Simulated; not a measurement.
# LaSm2CoC5, a composed functional: a self-consistent calculation at fixed positions

Program: an electronic-structure code (development build), plane waves with its own PAW datasets. The cell is a known structure type with other elements put in, at an estimated volume. It was generated, and needn't be a real material.

## Input

Lengths are in Å, energies in eV and positions fractional. Keys for the starting density, mixing and convergence are left out.

```yaml
crystal:
  lattice:
    - [0.0, 5.8249424, 0.0]
    - [3.73791027, 0.0, 0.0]
    - [1.86895463, 2.9124712, -5.7741236]
  atoms:
    - { symbol: La, position: [0.0, 0.0, 0.0] }
    - { symbol: Sm, position: [0.7033, 0.2033, 0.5934] }
    - { symbol: Sm, position: [0.2967, 0.7967, 0.4066] }
    - { symbol: Co, position: [0.5, 0.5, 0.0] }
    - { symbol: C, position: [0.5, 0.0, 0.0] }
    - { symbol: C, position: [0.11, 0.353, 0.294] }
    - { symbol: C, position: [0.596, 0.353, 0.294] }
    - { symbol: C, position: [0.89, 0.647, 0.706] }
    - { symbol: C, position: [0.404, 0.647, 0.706] }
kpoints:
  mp_grid: { grid: [4, 5, 3], shift: [0.5, 0.5, 0.5] }
magnetization:
  spin_polarized: false
scf:
  occupations: { method: fermi_dirac, width: 0.1227 }
  lower_state_search: "off"
hamiltonian:
  pseudopotentials: { kind: paw }
  xc: { exchange: slater, correlation: lda }
basis:
  ecutwfc: 420
```

## Result

- Free energy: -28439.7278 eV per cell, -3159.9698 eV per atom (its zero depends on the PAW datasets)
- Energy extrapolated to zero smearing: -28439.0581 eV per cell
- Valence electrons: 80
- k-points at the start of the run: 30
- Spin: not polarised

Electrons near each atom are the smooth valence density's integral over a sphere (radii in Å: La 1.40, Sm 1.40, Co 1.39, C 1.06). The spheres may overlap, only waves up to 11 Å⁻¹ are summed, and the values aren't ionic charges.

| Atom | Electrons |
|---|---|
| La 1 | 8.14 |
| Sm 2 | 14.16 |
| Sm 3 | 14.16 |
| Co 4 | 17.50 |
| C 5 | 3.78 |
| C 6 | 3.52 |
| C 7 | 3.52 |
| C 8 | 3.52 |
| C 9 | 3.52 |

Long-wave Fourier components of the smooth valence density, as its integral over the cell times exp(-iG·r), in electrons:

| h k l | d, Å | Re | Im |
|---|---|---|---|
| 0 0 1 | 5.774 | 1.08 | 0.00 |
| 1 0 0 | 5.201 | -18.7 | 0.00 |
| 1 0 1 | 5.201 | -18.7 | 0.00 |
| 0 1 0 | 3.556 | -6.43 | 0.00 |
| 0 1 1 | 3.556 | -6.43 | 0.00 |
| 1 0 2 | 3.212 | 3.63 | 0.00 |
| 1 0 -1 | 3.212 | 3.63 | 0.00 |
| 1 -1 0 | 3.146 | -3.05 | 0.00 |
| 1 1 1 | 3.146 | -3.05 | 0.00 |
| 2 0 1 | 2.913 | 26.1 | 0.00 |
| 0 0 2 | 2.887 | 17.1 | 0.00 |
| 1 -1 1 | 2.763 | 26.4 | 0.00 |
| 1 -1 -1 | 2.763 | 26.4 | 0.00 |
| 1 1 0 | 2.763 | 26.4 | 0.00 |

This state isn't known to be the ground state.
